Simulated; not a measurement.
# MoO6CoSr2B, r2SCAN: a self-consistent calculation at fixed positions

Program: an electronic-structure code (development build), plane waves with its own PAW datasets. The cell is a crystal's, with a point defect. It was generated, and needn't be a real material.

## Input

Lengths are in Å, energies in eV and positions fractional. Keys for the starting density, mixing and convergence are left out.

```yaml
crystal:
  lattice:
    - [-0.011752, 4.100131, 4.09641]
    - [4.089082, -0.004272, 4.08893]
    - [4.091497, 4.095066, -0.006687]
  atoms:
    - { symbol: Mo, position: [0.002595, 0.996164, 0.999031] }
    - { symbol: O, position: [0.755438, 0.246238, 0.247361] }
    - { symbol: O, position: [0.24449, 0.748305, 0.256151] }
    - { symbol: O, position: [0.24931, 0.750207, 0.750177] }
    - { symbol: O, position: [0.754738, 0.257573, 0.742859] }
    - { symbol: O, position: [0.255003, 0.246978, 0.748585] }
    - { symbol: O, position: [0.750396, 0.748684, 0.249741] }
    - { symbol: Co, position: [0.504217, 0.496449, 0.497079] }
    - { symbol: Sr, position: [0.253922, 0.242048, 0.246971] }
    - { symbol: Sr, position: [0.749109, 0.750133, 0.751283] }
    - { symbol: B, position: [0.193304, 0.780951, 0.517406] }
kpoints:
  mp_grid: { grid: [4, 4, 4], shift: [0.0, 0.0, 0.5] }
magnetization:
  spin_polarized: false
scf:
  occupations: { method: fermi_dirac }
  lower_state_search: "off"
hamiltonian:
  pseudopotentials: { kind: paw }
  xc: r2scan
basis:
  ecutwfc: 500
```

## Result

- Free energy: -20779.1845 eV per cell, -1889.0168 eV per atom (its zero depends on the PAW datasets)
- Energy extrapolated to zero smearing: -20779.0473 eV per cell
- Valence electrons: 90
- k-points at the start of the run: 32
- Spin: not polarised

Electrons near each atom are the smooth valence density's integral over a sphere (radii in Å: Mo 1.40, O 0.95, Co 1.39, Sr 1.40, B 1.15). The spheres may overlap, only waves up to 11 Å⁻¹ are summed, and the values aren't ionic charges.

| Atom | Electrons |
|---|---|
| Mo 1 | 12.93 |
| O 2 | 5.65 |
| O 3 | 5.81 |
| O 4 | 5.84 |
| O 5 | 5.65 |
| O 6 | 5.65 |
| O 7 | 5.66 |
| Co 8 | 17.36 |
| Sr 9 | 8.01 |
| Sr 10 | 8.07 |
| B 11 | 4.40 |

Long-wave Fourier components of the smooth valence density, as its integral over the cell times exp(-iG·r), in electrons:

| h k l | d, Å | Re | Im |
|---|---|---|---|
| 1 0 0 | 4.740 | -3.24 | -1.45 |
| 0 0 1 | 4.733 | -6.57 | 0.05 |
| 0 1 0 | 4.729 | -3.55 | 1.73 |
| 1 1 1 | 4.722 | -6.52 | -0.21 |
| 1 0 1 | 4.100 | 21.4 | 1.41 |
| 0 1 1 | 4.096 | 21.3 | -1.48 |
| 1 1 0 | 4.096 | 23.7 | -0.04 |
| 1 0 -1 | 2.901 | 19.0 | 0.69 |
| 1 -1 0 | 2.901 | 18.7 | -1.98 |
| 2 1 1 | 2.898 | 19.1 | 1.24 |
| 0 1 -1 | 2.897 | 19.5 | -0.79 |
| 1 1 2 | 2.894 | 21.0 | 0.75 |
| 1 2 1 | 2.891 | 19.3 | -0.71 |
| 2 0 1 | 2.474 | -4.61 | 0.57 |

This state isn't known to be the ground state.
